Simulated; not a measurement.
# Ga6La2, PBE with spin-orbit coupling: a self-consistent calculation at fixed positions

Program: an electronic-structure code (development build), plane waves with its own PAW datasets. The cell is a known structure type with other elements put in, then strained and with its atoms displaced. It was generated, and needn't be a real material.

## Input

Lengths are in Å, energies in eV and positions fractional. Keys for the starting density, mixing and convergence are left out.

```yaml
crystal:
  lattice:
    - [6.016799, 0.116553, -0.105343]
    - [-2.907461, 5.518484, -0.027741]
    - [-0.078763, -0.069425, 4.696237]
  atoms:
    - { symbol: Ga, position: [0.857904, 0.671519, 0.243316] }
    - { symbol: Ga, position: [0.160777, 0.836929, 0.75296] }
    - { symbol: Ga, position: [0.359637, 0.170728, 0.247508] }
    - { symbol: Ga, position: [0.125125, 0.290392, 0.804624] }
    - { symbol: Ga, position: [0.870573, 0.170572, 0.259053] }
    - { symbol: Ga, position: [0.674778, 0.82279, 0.753037] }
    - { symbol: La, position: [0.380477, 0.686175, 0.250248] }
    - { symbol: La, position: [0.648159, 0.339278, 0.742272] }
kpoints:
  mp_grid: { grid: [4, 3, 4], shift: [0.5, 0.0, 0.5] }
magnetization:
  noncollinear: true
  spin_orbit: true
scf:
  occupations: { method: fermi_dirac, width: 0.0744 }
hamiltonian:
  pseudopotentials: { kind: paw_fr }
  xc: pbe
basis:
  ecutwfc: 420
```

## Result

- Free energy: -35212.2779 eV per cell, -4401.5347 eV per atom (its zero depends on the PAW datasets)
- Energy extrapolated to zero smearing: -35212.2535 eV per cell
- Valence electrons: 100
- k-points at the start of the run: 24
- Spin: spinor wavefunctions, with every site's spin moment under 0.01 μB

Electrons near each atom are the smooth valence density's integral over a sphere (radii in Å: Ga 1.40, La 1.40). The spheres may overlap, only waves up to 11 Å⁻¹ are summed, and the values aren't ionic charges.

| Atom | Electrons |
|---|---|
| Ga 1 | 12.04 |
| Ga 2 | 11.98 |
| Ga 3 | 12.12 |
| Ga 4 | 12.05 |
| Ga 5 | 12.02 |
| Ga 6 | 12.12 |
| La 7 | 8.44 |
| La 8 | 8.47 |

Long-wave Fourier components of the smooth valence density, as its integral over the cell times exp(-iG·r), in electrons:

| h k l | d, Å | Re | Im |
|---|---|---|---|
| 0 1 0 | 5.572 | 6.35 | -0.47 |
| 1 0 0 | 5.374 | 6.25 | 1.71 |
| 1 -1 0 | 5.211 | 7.21 | -1.40 |
| 0 0 1 | 4.693 | 3.76 | -0.61 |
| 0 1 -1 | 3.640 | 6.71 | -3.62 |
| 1 0 -1 | 3.613 | -3.31 | -4.16 |
| 0 1 1 | 3.541 | -8.74 | -0.31 |
| 1 -1 -1 | 3.515 | 8.54 | 0.41 |
| 1 0 1 | 3.461 | 8.10 | -1.40 |
| 1 -1 1 | 3.460 | -4.28 | 3.61 |
| 1 1 0 | 3.213 | -9.01 | -5.16 |
| 1 -2 0 | 3.109 | -9.75 | 2.19 |
| 2 -1 0 | 3.006 | -10.0 | 6.33 |
| 0 2 0 | 2.786 | -35.1 | -2.40 |

This state isn't known to be the ground state.
